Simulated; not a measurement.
# B2YIr3, PBE with spin-orbit coupling: a self-consistent calculation at fixed positions

Program: an electronic-structure code (development build), plane waves with its own PAW datasets. The cell is a known structure type with other elements put in, then strained and with its atoms displaced. It was generated, and needn't be a real material.

## Input

Lengths are in Å, energies in eV and positions fractional. Keys for the starting density, mixing and convergence are left out.

```yaml
crystal:
  lattice:
    - [2.793706, 4.811109, -0.080835]
    - [2.771251, -4.79813, 0.064419]
    - [0.030418, 0.047946, -3.059337]
  atoms:
    - { symbol: B, position: [0.337233, 0.673076, 0.984397] }
    - { symbol: B, position: [0.666421, 0.315571, 0.014021] }
    - { symbol: "Y", position: [0.999041, 0.004799, 0.993831] }
    - { symbol: Ir, position: [0.502278, 0.009368, 0.497837], spin: 1, spin_axis: [0.00994, 0.01567, -0.99983] }
    - { symbol: Ir, position: [0.000437, 0.502674, 0.495642], spin: 1, spin_axis: [0.00994, 0.01567, -0.99983] }
    - { symbol: Ir, position: [0.485568, 0.512111, 0.484083], spin: 1, spin_axis: [0.00994, 0.01567, -0.99983] }
kpoints:
  mp_grid: { grid: [4, 4, 6], shift: [0.0, 0.5, 0.5] }
magnetization:
  noncollinear: true
  spin_orbit: true
scf:
  occupations: { method: fermi_dirac }
hamiltonian:
  pseudopotentials: { kind: paw_fr }
  xc: pbe
basis:
  ecutwfc: 420
```

## Result

- Free energy: -40066.4499 eV per cell, -6677.7417 eV per atom (its zero depends on the PAW datasets)
- Energy extrapolated to zero smearing: -40066.4137 eV per cell
- Valence electrons: 68
- k-points at the start of the run: 96
- Spin: spinor wavefunctions, with every site's spin moment under 0.01 μB

Electrons near each atom are the smooth valence density's integral over a sphere (radii in Å: B 1.15, Y 1.40, Ir 1.40). The spheres may overlap, only waves up to 11 Å⁻¹ are summed, and the values aren't ionic charges.

| Atom | Electrons |
|---|---|
| B 1 | 3.27 |
| B 2 | 3.16 |
| Y 3 | 8.92 |
| Ir 4 | 16.37 |
| Ir 5 | 16.26 |
| Ir 6 | 16.27 |

Long-wave Fourier components of the smooth valence density, as its integral over the cell times exp(-iG·r), in electrons:

| h k l | d, Å | Re | Im |
|---|---|---|---|
| 1 0 0 | 4.824 | -7.92 | -1.01 |
| 0 1 0 | 4.806 | -7.62 | 0.15 |
| 1 -1 0 | 4.803 | -8.31 | 1.88 |
| 0 0 1 | 3.058 | -22.2 | -1.21 |
| 1 1 0 | 2.782 | -2.23 | 0.95 |
| 2 -1 0 | 2.780 | -1.91 | -2.16 |
| 1 -2 0 | 2.770 | -1.96 | -2.82 |
| 1 -1 1 | 2.616 | 11.8 | -1.02 |
| 1 0 1 | 2.614 | 11.8 | 1.60 |
| 0 1 -1 | 2.585 | 11.9 | -1.55 |
| 0 1 1 | 2.575 | 11.6 | 0.68 |
| 1 0 -1 | 2.552 | 11.3 | -0.19 |
| 1 -1 -1 | 2.544 | 11.5 | -0.37 |
| 2 0 0 | 2.412 | 25.8 | 1.21 |

This state isn't known to be the ground state.
